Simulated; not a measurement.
# ZnWO6Sr2, r2SCAN: a self-consistent calculation at fixed positions

Program: an electronic-structure code (development build), plane waves with its own PAW datasets. The cell is a slab in vacuum. It was generated, and needn't be a real material.

## Input

Lengths are in Å, energies in eV and positions fractional. Keys for the starting density, mixing and convergence are left out.

```yaml
crystal:
  lattice:
    - [5.823907, 0.0, 0.0]
    - [-0.08527, 5.36154, 0.0]
    - [0.0, 0.0, 16.270672]
  atoms:
    - { symbol: Zn, position: [0.097854, 0.932594, 0.193728] }
    - { symbol: W, position: [0.609265, 0.408305, 0.189282] }
    - { symbol: O, position: [0.328463, 0.700128, 0.189747] }
    - { symbol: O, position: [0.126296, 0.892642, 0.07071] }
    - { symbol: O, position: [0.876957, 0.124812, 0.183241] }
    - { symbol: O, position: [0.614176, 0.335551, 0.054931] }
    - { symbol: O, position: [0.876958, 0.69385, 0.192063] }
    - { symbol: O, position: [0.329093, 0.13572, 0.182249] }
    - { symbol: Sr, position: [0.105219, 0.362235, 0.076461] }
    - { symbol: Sr, position: [0.601932, 0.91295, 0.059488] }
kpoints:
  mp_grid: { grid: [3, 4, 1], shift: [0.0, 0.0, 0.0] }
magnetization:
  spin_polarized: false
scf:
  occupations: { method: cold, width: 0.0172 }
  lower_state_search: "off"
hamiltonian:
  pseudopotentials: { kind: paw }
  xc: r2scan
basis:
  ecutwfc: 500
```

## Result

- Free energy: -24241.5412 eV per cell, -2424.1541 eV per atom (its zero depends on the PAW datasets)
- Energy extrapolated to zero smearing: -24241.5412 eV per cell
- Valence electrons: 82
- k-points at the start of the run: 7
- Spin: not polarised

Electrons near each atom are the smooth valence density's integral over a sphere (radii in Å: Zn 1.40, W 1.40, O 0.95, Sr 1.40). The spheres may overlap, only waves up to 11 Å⁻¹ are summed, and the values aren't ionic charges.

| Atom | Electrons |
|---|---|
| Zn 1 | 13.71 |
| W 2 | 11.83 |
| O 3 | 5.56 |
| O 4 | 5.57 |
| O 5 | 5.75 |
| O 6 | 5.58 |
| O 7 | 5.61 |
| O 8 | 5.70 |
| Sr 9 | 8.04 |
| Sr 10 | 8.05 |

Long-wave Fourier components of the smooth valence density, as its integral over the cell times exp(-iG·r), in electrons:

| h k l | d, Å | Re | Im |
|---|---|---|---|
| 0 0 1 | 16.271 | 46.9 | -58.4 |
| 0 0 2 | 8.135 | -14.4 | -54.1 |
| 1 0 0 | 5.823 | 2.46 | -1.67 |
| 1 0 1 | 5.483 | -1.99 | -4.03 |
| 1 0 -1 | 5.483 | 2.18 | 2.98 |
| 0 0 3 | 5.424 | -31.5 | -6.80 |
| 0 1 0 | 5.362 | 7.51 | -2.23 |
| 0 1 1 | 5.092 | 4.34 | -8.03 |
| 0 1 -1 | 5.092 | 4.85 | 2.19 |
| 1 0 2 | 4.735 | -6.33 | -0.81 |
| 1 0 -2 | 4.735 | -1.88 | 4.52 |
| 0 1 2 | 4.477 | -3.14 | -8.34 |
| 0 1 -2 | 4.477 | 1.40 | 1.81 |
| 0 0 4 | 4.068 | -0.16 | 16.9 |

This state isn't known to be the ground state.
